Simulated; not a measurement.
# Tm2Co6, PBE: a self-consistent calculation at fixed positions

Program: an electronic-structure code (development build), plane waves with its own PAW datasets. The cell is a known structure type with other elements put in, at an estimated volume. It was generated, and needn't be a real material.

## Input

Lengths are in Å, energies in eV and positions fractional. Keys for the starting density, mixing and convergence are left out.

```yaml
crystal:
  lattice:
    - [3.81199195, 0.0, 3.81199195]
    - [0.0, 3.81199195, 0.0]
    - [3.81199195, 0.0, -3.81199195]
  atoms:
    - { symbol: Tm, position: [0.0, 0.0, 0.0], spin: 2.0 }
    - { symbol: Tm, position: [0.5, 0.0, 0.5], spin: 2.0 }
    - { symbol: Co, position: [0.25, 0.5, 0.75], spin: 3.0 }
    - { symbol: Co, position: [0.75, 0.5, 0.25], spin: 3.0 }
    - { symbol: Co, position: [0.0, 0.0, 0.5], spin: 3.0 }
    - { symbol: Co, position: [0.5, 0.0, 0.0], spin: 3.0 }
    - { symbol: Co, position: [0.25, 0.5, 0.25], spin: 3.0 }
    - { symbol: Co, position: [0.75, 0.5, 0.75], spin: 3.0 }
kpoints:
  mp_grid: { grid: [4, 5, 4], shift: [0.0, 0.0, 0.0] }
magnetization:
  spin_polarized: true
scf:
  occupations: { method: fermi_dirac, width: 0.0498 }
hamiltonian:
  pseudopotentials: { kind: paw }
  xc: pbe
basis:
  ecutwfc: 420
```

## Result

- Free energy: -56578.4338 eV per cell, -7072.3042 eV per atom (its zero depends on the PAW datasets)
- Energy extrapolated to zero smearing: -56578.3723 eV per cell
- Valence electrons: 148
- k-points at the start of the run: 42 (the crystal's symmetry wasn't imposed)
- Spin: collinear
- Total spin moment of the cell: about 10.8 μB

Electrons near each atom are the smooth valence density's integral over a sphere (radii in Å: Tm 1.40, Co 1.39). The spheres may overlap, only waves up to 11 Å⁻¹ are summed, and the values aren't ionic charges. The spin moments are the program's own, from other spheres that don't overlap.

| Atom | Electrons | Spin moment, μB |
|---|---|---|
| Tm 1 | 21.42 | 1.53 |
| Tm 2 | 21.42 | 1.53 |
| Co 3 | 16.78 | 1.38 |
| Co 4 | 16.78 | 1.38 |
| Co 5 | 16.78 | 1.38 |
| Co 6 | 16.78 | 1.38 |
| Co 7 | 16.78 | 1.38 |
| Co 8 | 16.78 | 1.38 |

Long-wave Fourier components of the smooth valence density, as its integral over the cell times exp(-iG·r), in electrons:

| h k l | d, Å | Re | Im |
|---|---|---|---|
| 0 1 0 | 3.812 | 7.62 | 0.00 |
| 1 0 1 | 3.812 | 7.63 | 0.00 |
| 1 0 -1 | 3.812 | 7.63 | 0.00 |
| 0 0 2 | 2.696 | 5.65 | 0.00 |
| 1 1 1 | 2.696 | 5.64 | 0.00 |
| 1 1 -1 | 2.696 | 5.64 | 0.00 |
| 1 -1 1 | 2.696 | 5.64 | 0.00 |
| 1 -1 -1 | 2.696 | 5.64 | 0.00 |
| 2 0 0 | 2.696 | 5.65 | 0.00 |
| 0 1 2 | 2.201 | 86.9 | 0.00 |
| 0 1 -2 | 2.201 | 86.9 | 0.00 |
| 2 1 0 | 2.201 | 86.9 | 0.00 |
| 2 -1 0 | 2.201 | 86.9 | 0.00 |
| 0 2 0 | 1.906 | 76.7 | 0.00 |

This state isn't known to be the ground state. An open f shell has many self-consistent states, and a run often ends in a higher one.
